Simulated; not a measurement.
# Bi6Se6Mo4, a composed functional: a self-consistent calculation at fixed positions

Program: an electronic-structure code (development build), plane waves with its own PAW datasets. The cell is a known structure type with other elements put in, at an estimated volume. It was generated, and needn't be a real material.

## Input

Lengths are in Å, energies in eV and positions fractional. Keys for the starting density, mixing and convergence are left out.

```yaml
crystal:
  lattice:
    - [0.0, 4.190347, 0.0]
    - [4.190347, 0.0, 0.0]
    - [2.095174, 2.095174, -21.803333]
  atoms:
    - { symbol: Bi, position: [0.05699, 0.05699, 0.88602] }
    - { symbol: Bi, position: [0.94301, 0.94301, 0.11398] }
    - { symbol: Bi, position: [0.20865, 0.20865, 0.5827] }
    - { symbol: Bi, position: [0.79135, 0.79135, 0.4173] }
    - { symbol: Bi, position: [0.38245, 0.38245, 0.2351] }
    - { symbol: Bi, position: [0.61755, 0.61755, 0.7649] }
    - { symbol: Se, position: [0.14595, 0.14595, 0.7081] }
    - { symbol: Se, position: [0.85405, 0.85405, 0.2919] }
    - { symbol: Se, position: [0.287, 0.287, 0.426] }
    - { symbol: Se, position: [0.713, 0.713, 0.574] }
    - { symbol: Se, position: [0.47748, 0.47748, 0.04504] }
    - { symbol: Se, position: [0.52252, 0.52252, 0.95496] }
    - { symbol: Mo, position: [0.5852, 0.0852, 0.8296] }
    - { symbol: Mo, position: [0.0852, 0.5852, 0.8296] }
    - { symbol: Mo, position: [0.4148, 0.9148, 0.1704] }
    - { symbol: Mo, position: [0.9148, 0.4148, 0.1704] }
kpoints:
  mp_grid: { grid: [4, 4, 1], shift: [0.0, 0.0, 0.5] }
magnetization:
  spin_polarized: false
scf:
  occupations: { method: fermi_dirac, width: 0.0133 }
  lower_state_search: "off"
hamiltonian:
  pseudopotentials: { kind: paw }
  xc: { exchange: r2scan, correlation: pbe }
basis:
  ecutwfc: 500
```

## Result

- Free energy: -127169.5024 eV per cell, -7948.0939 eV per atom (its zero depends on the PAW datasets)
- Energy extrapolated to zero smearing: -127169.4954 eV per cell
- Valence electrons: 242
- k-points at the start of the run: 7
- Spin: not polarised

Electrons near each atom are the smooth valence density's integral over a sphere (radii in Å: Bi 1.40, Se 1.40, Mo 1.40). The spheres may overlap, only waves up to 11 Å⁻¹ are summed, and the values aren't ionic charges.

| Atom | Electrons |
|---|---|
| Bi 1 | 13.60 |
| Bi 2 | 13.60 |
| Bi 3 | 12.59 |
| Bi 4 | 12.59 |
| Bi 5 | 13.38 |
| Bi 6 | 13.38 |
| Se 7 | 14.99 |
| Se 8 | 14.99 |
| Se 9 | 15.03 |
| Se 10 | 15.03 |
| Se 11 | 15.50 |
| Se 12 | 15.50 |
| Mo 13 | 13.27 |
| Mo 14 | 13.27 |
| Mo 15 | 13.27 |
| Mo 16 | 13.27 |

Long-wave Fourier components of the smooth valence density, as its integral over the cell times exp(-iG·r), in electrons:

| h k l | d, Å | Re | Im |
|---|---|---|---|
| 0 0 1 | 21.803 | 19.8 | 0.00 |
| 0 0 2 | 10.902 | -20.6 | 0.00 |
| 0 0 3 | 7.268 | -36.5 | 0.00 |
| 0 0 4 | 5.451 | -13.8 | 0.00 |
| 0 0 5 | 4.361 | 29.6 | 0.00 |
| 0 1 1 | 4.171 | -6.39 | 0.00 |
| 1 0 1 | 4.171 | -6.39 | 0.00 |
| 0 1 0 | 4.171 | -6.39 | 0.00 |
| 1 0 0 | 4.171 | -6.39 | 0.00 |
| 0 1 2 | 4.026 | -22.4 | 0.00 |
| 0 1 -1 | 4.026 | -22.4 | 0.00 |
| 1 0 2 | 4.026 | -22.4 | 0.00 |
| 1 0 -1 | 4.026 | -22.4 | 0.00 |
| 0 1 -2 | 3.777 | -13.8 | 0.00 |

This state isn't known to be the ground state.
